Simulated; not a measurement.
# Ni5Tb, PBE: a self-consistent calculation at fixed positions

Program: an electronic-structure code (development build), plane waves with its own PAW datasets. The cell matches entry 1523789 of the Crystallography Open Database, at 1.036 times its volume per atom.

## Input

Lengths are in Å, energies in eV and positions fractional. Keys for the starting density, mixing and convergence are left out.

```yaml
crystal:
  lattice:
    - [4.95278884, 0.0, 0.0]
    - [-2.47639442, 4.28924264, 0.0]
    - [0.0, 0.0, 4.0136413]
  atoms:
    - { symbol: Ni, position: [0.5, 0.0, 0.5], spin: 2.0 }
    - { symbol: Ni, position: [0.5, 0.5, 0.5], spin: -2.0 }
    - { symbol: Ni, position: [0.0, 0.5, 0.5], spin: 2.0 }
    - { symbol: Ni, position: [0.3333, 0.6667, 0.0], spin: -2.0 }
    - { symbol: Ni, position: [0.6666, 0.3333, 0.0], spin: 2.0 }
    - { symbol: Tb, position: [0.0, 0.0, 0.0], spin: -4.2 }
kpoints:
  mp_grid: { grid: [4, 4, 5], shift: [0.0, 0.0, 0.5] }
magnetization:
  spin_polarized: true
scf:
  occupations: { method: fermi_dirac }
  lower_state_search: "off"
hamiltonian:
  pseudopotentials: { kind: paw }
  xc: pbe
basis:
  ecutwfc: 420
```

## Result

- Free energy: -39144.3420 eV per cell, -6524.0570 eV per atom (its zero depends on the PAW datasets)
- Valence electrons: 109
- Spin: collinear
- Total spin moment of the cell: about -7.7 μB

Electrons near each atom are the smooth valence density's integral over a sphere (radii in Å: Ni 1.38, Tb 1.40). The spheres may overlap, only waves up to 11 Å⁻¹ are summed, and the values aren't ionic charges. The spin moments are the program's own, from other spheres that don't overlap.

| Atom | Electrons | Spin moment, μB |
|---|---|---|
| Ni 1 | 17.80 | -0.39 |
| Ni 2 | 17.80 | -0.39 |
| Ni 3 | 17.80 | -0.39 |
| Ni 4 | 17.82 | -0.36 |
| Ni 5 | 17.82 | -0.36 |
| Tb 6 | 16.75 | -5.88 |

Long-wave Fourier components of the smooth valence density, as its integral over the cell times exp(-iG·r), in electrons:

| h k l | d, Å | Re | Im |
|---|---|---|---|
| 0 1 0 | 4.289 | -16.7 | 0.00 |
| 1 0 0 | 4.289 | -16.7 | 0.00 |
| 1 -1 0 | 4.289 | -16.7 | 0.00 |
| 0 0 1 | 4.014 | -1.29 | 0.00 |
| 0 1 1 | 2.931 | 11.3 | 0.00 |
| 0 1 -1 | 2.931 | 11.3 | 0.00 |
| 1 0 1 | 2.931 | 11.3 | 0.00 |
| 1 0 -1 | 2.931 | 11.3 | 0.00 |
| 1 -1 1 | 2.931 | 11.3 | 0.00 |
| 1 -1 -1 | 2.931 | 11.3 | 0.00 |
| 1 1 0 | 2.476 | 21.8 | 0.01 |
| 1 -2 0 | 2.476 | 21.8 | 0.01 |
| 2 -1 0 | 2.476 | 21.8 | 0.02 |
| 0 2 0 | 2.145 | 30.3 | 0.00 |

This state isn't known to be the ground state. An open f shell has many self-consistent states, and a run often ends in a higher one.
